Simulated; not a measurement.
# Al6Zr2, r2SCAN: a self-consistent calculation at fixed positions

Program: an electronic-structure code (development build), plane waves with its own PAW datasets. The cell matches entry 1527746 of the Crystallography Open Database, at 0.976 times its volume per atom.

## Input

Lengths are in Å, energies in eV and positions fractional. Keys for the starting density, mixing and convergence are left out.

```yaml
crystal:
  lattice:
    - [-1.98277437, 1.98277437, 8.56987023]
    - [1.98277437, -1.98277437, 8.56987023]
    - [1.98277437, 1.98277437, -8.56987023]
  atoms:
    - { symbol: Al, position: [0.75, 0.25, 0.5] }
    - { symbol: Al, position: [0.25, 0.75, 0.5] }
    - { symbol: Zr, position: [0.1195, 0.1195, 0.0] }
    - { symbol: Zr, position: [0.8805, 0.8805, 0.0] }
    - { symbol: Al, position: [0.5, 0.0, 0.5] }
    - { symbol: Al, position: [0.0, 0.5, 0.5] }
    - { symbol: Al, position: [0.366, 0.366, 0.0] }
    - { symbol: Al, position: [0.634, 0.634, 0.0] }
kpoints:
  mp_grid: { grid: [5, 5, 6], shift: [0.0, 0.0, 0.5] }
magnetization:
  spin_polarized: false
scf:
  occupations: { method: fermi_dirac, width: 0.0659 }
  lower_state_search: "off"
hamiltonian:
  pseudopotentials: { kind: paw }
  xc: r2scan
basis:
  ecutwfc: 500
```

## Result

- Free energy: -11636.6595 eV per cell, -1454.5824 eV per atom (its zero depends on the PAW datasets)
- Energy extrapolated to zero smearing: -11636.6505 eV per cell
- Valence electrons: 42
- k-points at the start of the run: 45
- Spin: not polarised

Electrons near each atom are the smooth valence density's integral over a sphere (radii in Å: Al 1.40, Zr 1.40). The spheres may overlap, only waves up to 11 Å⁻¹ are summed, and the values aren't ionic charges.

| Atom | Electrons |
|---|---|
| Al 1 | 2.24 |
| Al 2 | 2.24 |
| Zr 3 | 10.24 |
| Zr 4 | 10.24 |
| Al 5 | 2.25 |
| Al 6 | 2.25 |
| Al 7 | 2.27 |
| Al 8 | 2.27 |

Long-wave Fourier components of the smooth valence density, as its integral over the cell times exp(-iG·r), in electrons:

| h k l | d, Å | Re | Im |
|---|---|---|---|
| 1 1 -1 | 8.570 | 0.94 | 0.00 |
| 2 2 -2 | 4.285 | -13.6 | 0.00 |
| 0 1 -1 | 3.864 | 9.72 | 0.00 |
| 0 1 0 | 3.864 | 9.72 | 0.00 |
| 1 0 0 | 3.864 | 9.72 | 0.00 |
| 1 0 -1 | 3.864 | 9.72 | 0.00 |
| 1 2 -2 | 3.258 | -7.03 | 0.00 |
| 1 2 -1 | 3.258 | -7.03 | 0.00 |
| 2 1 -1 | 3.258 | -7.03 | 0.00 |
| 2 1 -2 | 3.258 | -7.03 | 0.00 |
| 3 3 -3 | 2.857 | -2.03 | 0.00 |
| 0 0 1 | 2.804 | 10.1 | 0.00 |
| 1 -1 0 | 2.804 | 10.1 | 0.00 |
| 0 2 -1 | 2.665 | 0.62 | 0.00 |

This state isn't known to be the ground state.
